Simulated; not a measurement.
# S8Eu6, a composed functional: a self-consistent calculation at fixed positions

Program: an electronic-structure code (development build), plane waves with its own PAW datasets. The cell is disordered. It was generated, and needn't be a real material.

## Input

Lengths are in Å, energies in eV and positions fractional. Keys for the starting density, mixing and convergence are left out.

```yaml
crystal:
  lattice:
    - [8.274323, 1.273019, -0.561418]
    - [-0.536415, 6.567297, -0.272687]
    - [0.281291, 1.90464, 6.093676]
  atoms:
    - { symbol: S, position: [0.05124, 0.709582, 0.462586] }
    - { symbol: S, position: [0.682495, 0.16261, 0.217856] }
    - { symbol: S, position: [0.185218, 0.271101, 0.139249] }
    - { symbol: S, position: [0.632591, 0.802077, 0.230981] }
    - { symbol: S, position: [0.418695, 0.054192, 0.15573] }
    - { symbol: S, position: [0.348553, 0.785752, 0.45604] }
    - { symbol: S, position: [0.986983, 0.166168, 0.439146] }
    - { symbol: S, position: [0.19203, 0.689163, 0.77089] }
    - { symbol: Eu, position: [0.913758, 0.447852, 0.86458] }
    - { symbol: Eu, position: [0.94088, 0.904869, 0.03281] }
    - { symbol: Eu, position: [0.460728, 0.524162, 0.041779] }
    - { symbol: Eu, position: [0.586277, 0.417944, 0.561326] }
    - { symbol: Eu, position: [0.265041, 0.118672, 0.733102] }
    - { symbol: Eu, position: [0.659124, 0.889483, 0.652784] }
kpoints:
  mp_grid: { grid: [2, 3, 3], shift: [0.0, 0.0, 0.5] }
magnetization:
  spin_polarized: false
scf:
  occupations: { method: fermi_dirac, width: 0.0749 }
  lower_state_search: "off"
hamiltonian:
  pseudopotentials: { kind: paw }
  xc: { exchange: { rpw86: 0.69, b88: 0.31 }, correlation: lda }
basis:
  ecutwfc: 420
```

## Result

- Free energy: -60751.8399 eV per cell, -4339.4171 eV per atom (its zero depends on the PAW datasets)
- Energy extrapolated to zero smearing: -60751.2580 eV per cell
- Valence electrons: 150
- k-points at the start of the run: 10
- Spin: not polarised

Electrons near each atom are the smooth valence density's integral over a sphere (radii in Å: S 1.32, Eu 1.40). The spheres may overlap, only waves up to 11 Å⁻¹ are summed, and the values aren't ionic charges.

| Atom | Electrons |
|---|---|
| S 1 | 5.34 |
| S 2 | 5.43 |
| S 3 | 5.39 |
| S 4 | 5.53 |
| S 5 | 5.46 |
| S 6 | 5.40 |
| S 7 | 5.19 |
| S 8 | 5.50 |
| Eu 9 | 14.81 |
| Eu 10 | 14.80 |
| Eu 11 | 14.84 |
| Eu 12 | 14.87 |
| Eu 13 | 14.81 |
| Eu 14 | 14.86 |

Long-wave Fourier components of the smooth valence density, as the integral over the cell of the density times exp(-iG·r), in electrons:

| h k l | d, Å | Re | Im |
|---|---|---|---|
| 1 0 0 | 8.367 | -9.39 | 6.07 |
| 0 1 0 | 6.363 | 1.79 | 1.86 |
| 0 0 1 | 6.181 | 8.13 | 18.5 |
| 1 1 0 | 5.244 | 1.80 | -2.87 |
| 0 1 1 | 5.129 | -4.03 | -3.57 |
| 1 0 1 | 4.987 | 16.2 | 0.17 |
| 1 0 -1 | 4.957 | 12.7 | -8.16 |
| 1 -1 0 | 4.903 | 18.0 | -4.12 |
| 1 1 1 | 4.497 | 12.0 | -10.2 |
| 1 -1 -1 | 4.258 | 0.82 | 7.78 |
| 2 0 0 | 4.184 | 13.4 | -2.06 |
| 0 1 -1 | 3.962 | -7.68 | 3.53 |
| 1 1 -1 | 3.636 | -9.60 | 20.1 |
| 2 1 0 | 3.613 | -19.5 | 3.15 |

A later search on this cell and these settings reached a state 2.3 meV per atom lower, so the state above isn't the ground state. Spin polarisation was switched off, and a magnetic state may lie much lower.
